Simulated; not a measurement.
# LaRhS2, PBE with spin-orbit coupling: a self-consistent calculation at fixed positions

Program: an electronic-structure code (development build), plane waves with its own PAW datasets. The cell is a known structure type with other elements put in, then strained and with its atoms displaced. It was generated, and needn't be a real material.

## Input

Lengths are in Å, energies in eV and positions fractional. Keys for the starting density, mixing and convergence are left out.

```yaml
crystal:
  lattice:
    - [3.71637, 0.092629, 0.078385]
    - [-1.777966, 3.122258, -0.059584]
    - [0.095442, -2.157113, 6.994038]
  atoms:
    - { symbol: La, position: [0.039003, 0.032733, 0.007014] }
    - { symbol: Rh, position: [0.506248, 0.002182, 0.495305], spin: 1, spin_axis: [0.01304, -0.2947, 0.9555] }
    - { symbol: S, position: [0.239093, 0.457818, 0.693549] }
    - { symbol: S, position: [0.758224, 0.523164, 0.304132] }
kpoints:
  mp_grid: { grid: [6, 6, 3], shift: [0.0, 0.0, 0.0] }
magnetization:
  noncollinear: true
  spin_orbit: true
scf:
  occupations: { method: fermi_dirac, width: 0.0413 }
hamiltonian:
  pseudopotentials: { kind: paw_fr }
  xc: pbe
basis:
  ecutwfc: 420
```

## Result

- Free energy: -14467.5431 eV per cell, -3616.8858 eV per atom (its zero depends on the PAW datasets)
- Energy extrapolated to zero smearing: -14467.5296 eV per cell
- Valence electrons: 40
- k-points at the start of the run: 108
- Spin: spinor wavefunctions
- Total spin moment of the cell: about (0.0, 0.0, 0.0) μB

Electrons near each atom are the smooth valence density's integral over a sphere (radii in Å: La 1.40, Rh 1.40, S 1.32). The spheres may overlap, only waves up to 11 Å⁻¹ are summed, and the values aren't ionic charges. The spin moments are the program's own, under a smooth weight round each atom that overlaps its neighbours', so an atom can show some of a neighbour's spin and they needn't add up to the total.

| Atom | Electrons | Spin moment (x, y, z), μB |
|---|---|---|
| La 1 | 8.27 | 0.00, 0.00, 0.00 |
| Rh 2 | 16.15 | 0.00, -0.01, 0.01 |
| S 3 | 5.37 | 0.00, 0.00, 0.00 |
| S 4 | 5.43 | 0.00, 0.00, 0.00 |

Long-wave Fourier components of the smooth valence density, as its integral over the cell times exp(-iG·r), in electrons:

| h k l | d, Å | Re | Im |
|---|---|---|---|
| 0 0 1 | 6.975 | -10.2 | -0.87 |
| 0 0 2 | 3.488 | 11.9 | 0.17 |
| 1 0 0 | 3.250 | -6.61 | -0.67 |
| 0 1 -1 | 3.136 | -6.06 | -0.18 |
| 1 0 -1 | 3.098 | 9.75 | -1.64 |
| 1 -1 0 | 3.079 | -6.02 | 0.08 |
| 1 -1 1 | 3.037 | 9.61 | -0.05 |
| 0 1 0 | 3.018 | 9.49 | -1.32 |
| 1 0 1 | 2.814 | 17.8 | -1.03 |
| 0 1 -2 | 2.726 | 16.9 | -0.92 |
| 1 -1 -1 | 2.638 | 16.2 | -0.72 |
| 1 -1 2 | 2.562 | -4.40 | -0.75 |
| 1 0 -2 | 2.542 | -4.15 | 0.43 |
| 0 1 1 | 2.507 | -4.53 | -0.71 |

This state isn't known to be the ground state.
